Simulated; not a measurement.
# Hf2Br8, PBE: a self-consistent calculation at fixed positions

Program: an electronic-structure code (development build), plane waves with its own PAW datasets. The cell is a known structure type with other elements put in, at an estimated volume. It was generated, and needn't be a real material.

## Input

Lengths are in Å, energies in eV and positions fractional. Keys for the starting density, mixing and convergence are left out.

```yaml
crystal:
  lattice:
    - [6.600566, 0.0, 0.0]
    - [0.0, 7.695966, 0.0]
    - [-2.111138, 0.0, 6.113843]
  atoms:
    - { symbol: Hf, position: [0.5, 0.33737, 0.25] }
    - { symbol: Hf, position: [0.5, 0.66263, 0.75] }
    - { symbol: Br, position: [0.2742, 0.6063, 0.0029] }
    - { symbol: Br, position: [0.7258, 0.6063, 0.4971] }
    - { symbol: Br, position: [0.7258, 0.3937, 0.9971] }
    - { symbol: Br, position: [0.2742, 0.3937, 0.5029] }
    - { symbol: Br, position: [0.2443, 0.1375, 0.0233] }
    - { symbol: Br, position: [0.7557, 0.1375, 0.4767] }
    - { symbol: Br, position: [0.7557, 0.8625, 0.9767] }
    - { symbol: Br, position: [0.2443, 0.8625, 0.5233] }
kpoints:
  mp_grid: { grid: [3, 3, 3], shift: [0.0, 0.0, 0.0] }
magnetization:
  spin_polarized: false
scf:
  occupations: { method: fermi_dirac }
  lower_state_search: "off"
hamiltonian:
  pseudopotentials: { kind: paw }
  xc: pbe
basis:
  ecutwfc: 420
```

## Result

- Free energy: -53721.6836 eV per cell, -5372.1684 eV per atom (its zero depends on the PAW datasets)
- Energy extrapolated to zero smearing: -53721.6836 eV per cell
- Valence electrons: 108
- k-points at the start of the run: 10
- Spin: not polarised

Electrons near each atom are the smooth valence density's integral over a sphere (radii in Å: Hf 1.40, Br 1.40). The spheres may overlap, only waves up to 11 Å⁻¹ are summed, and the values aren't ionic charges.

| Atom | Electrons |
|---|---|
| Hf 1 | 24.09 |
| Hf 2 | 24.09 |
| Br 3 | 6.18 |
| Br 4 | 6.18 |
| Br 5 | 6.18 |
| Br 6 | 6.18 |
| Br 7 | 6.17 |
| Br 8 | 6.17 |
| Br 9 | 6.17 |
| Br 10 | 6.17 |

Long-wave Fourier components of the smooth valence density, as the integral over the cell of the density times exp(-iG·r), in electrons:

| h k l | d, Å | Re | Im |
|---|---|---|---|
| 0 1 0 | 7.696 | -28.2 | 0.00 |
| 1 0 0 | 6.239 | -48.9 | 0.00 |
| 1 1 0 | 4.846 | 25.3 | 0.00 |
| 1 -1 0 | 4.846 | 25.3 | 0.00 |
| 0 1 1 | 4.787 | -38.7 | 0.00 |
| 0 1 -1 | 4.787 | 38.7 | 0.00 |
| 1 1 -1 | 4.376 | -38.2 | 0.00 |
| 1 -1 -1 | 4.376 | 38.2 | 0.00 |
| 0 2 0 | 3.848 | -17.0 | 0.00 |
| 1 1 1 | 3.401 | 29.6 | 0.00 |
| 1 -1 1 | 3.401 | -29.6 | 0.00 |
| 1 2 0 | 3.275 | 16.1 | 0.00 |
| 1 -2 0 | 3.275 | 16.1 | 0.00 |
| 0 2 1 | 3.257 | 30.2 | 0.00 |

This state isn't known to be the ground state.
